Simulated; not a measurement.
# Ge4LiFe6, PBE: a self-consistent calculation at fixed positions

Program: an electronic-structure code (development build), plane waves with its own PAW datasets. The cell is strained, with displaced atoms. It was generated, and needn't be a real material.

## Input

Lengths are in Å, energies in eV and positions fractional. Keys for the starting density, mixing and convergence are left out.

```yaml
crystal:
  lattice:
    - [4.941514, -0.000158, 0.000931]
    - [-2.470894, 4.274686, -0.005448]
    - [0.001301, -2.857208, 6.435241]
  atoms:
    - { symbol: Ge, position: [0.336513, 0.656474, 0.9962] }
    - { symbol: Ge, position: [0.654911, 0.324645, 0.006897] }
    - { symbol: Li, position: [0.994371, 0.009637, 0.993774] }
    - { symbol: Fe, position: [0.598958, 0.708398, 0.301172] }
    - { symbol: Fe, position: [0.600947, 0.220869, 0.308868] }
    - { symbol: Fe, position: [0.099176, 0.718704, 0.314756] }
    - { symbol: Fe, position: [0.397897, 0.290063, 0.693275] }
    - { symbol: Fe, position: [0.896599, 0.311175, 0.686743] }
    - { symbol: Fe, position: [0.395587, 0.79904, 0.684187] }
    - { symbol: Ge, position: [0.118008, 0.270196, 0.374048] }
    - { symbol: Ge, position: [0.864595, 0.757463, 0.632991] }
kpoints:
  mp_grid: { grid: [4, 5, 3], shift: [0.0, 0.0, 0.0] }
magnetization:
  spin_polarized: false
scf:
  occupations: { method: fermi_dirac }
  lower_state_search: "off"
hamiltonian:
  pseudopotentials: { kind: paw }
  xc: pbe
basis:
  ecutwfc: 420
```

## Result

- Free energy: -44267.3893 eV per cell, -4024.3081 eV per atom (its zero depends on the PAW datasets)
- Energy extrapolated to zero smearing: -44267.0195 eV per cell
- Valence electrons: 155
- k-points at the start of the run: 31
- Spin: not polarised

Electrons near each atom are the smooth valence density's integral over a sphere (radii in Å: Ge 1.40, Li 1.40, Fe 1.40). The spheres may overlap, only waves up to 11 Å⁻¹ are summed, and the values aren't ionic charges.

| Atom | Electrons |
|---|---|
| Ge 1 | 13.30 |
| Ge 2 | 13.35 |
| Li 3 | 2.97 |
| Fe 4 | 16.21 |
| Fe 5 | 16.22 |
| Fe 6 | 16.17 |
| Fe 7 | 16.19 |
| Fe 8 | 16.17 |
| Fe 9 | 16.20 |
| Ge 10 | 13.47 |
| Ge 11 | 13.47 |

Long-wave Fourier components of the smooth valence density, as its integral over the cell times exp(-iG·r), in electrons:

| h k l | d, Å | Re | Im |
|---|---|---|---|
| 0 0 1 | 6.432 | -22.1 | -0.12 |
| 1 0 0 | 4.176 | -15.6 | 0.46 |
| 1 -1 0 | 4.176 | -13.9 | -0.97 |
| 0 1 -1 | 4.176 | -12.7 | -1.77 |
| 1 -1 1 | 3.913 | -12.1 | -0.26 |
| 1 0 -1 | 3.912 | -17.5 | -0.17 |
| 0 1 0 | 3.905 | -17.5 | -0.44 |
| 0 0 2 | 3.216 | -31.3 | -1.43 |
| 0 1 -2 | 3.203 | -6.98 | -0.31 |
| 1 0 1 | 3.199 | -8.76 | 0.36 |
| 1 -1 -1 | 3.199 | -5.30 | 0.65 |
| 1 -1 2 | 2.868 | -0.54 | 3.28 |
| 1 0 -2 | 2.867 | -1.11 | -3.82 |
| 0 1 1 | 2.861 | 0.96 | 0.12 |

This state isn't known to be the ground state.
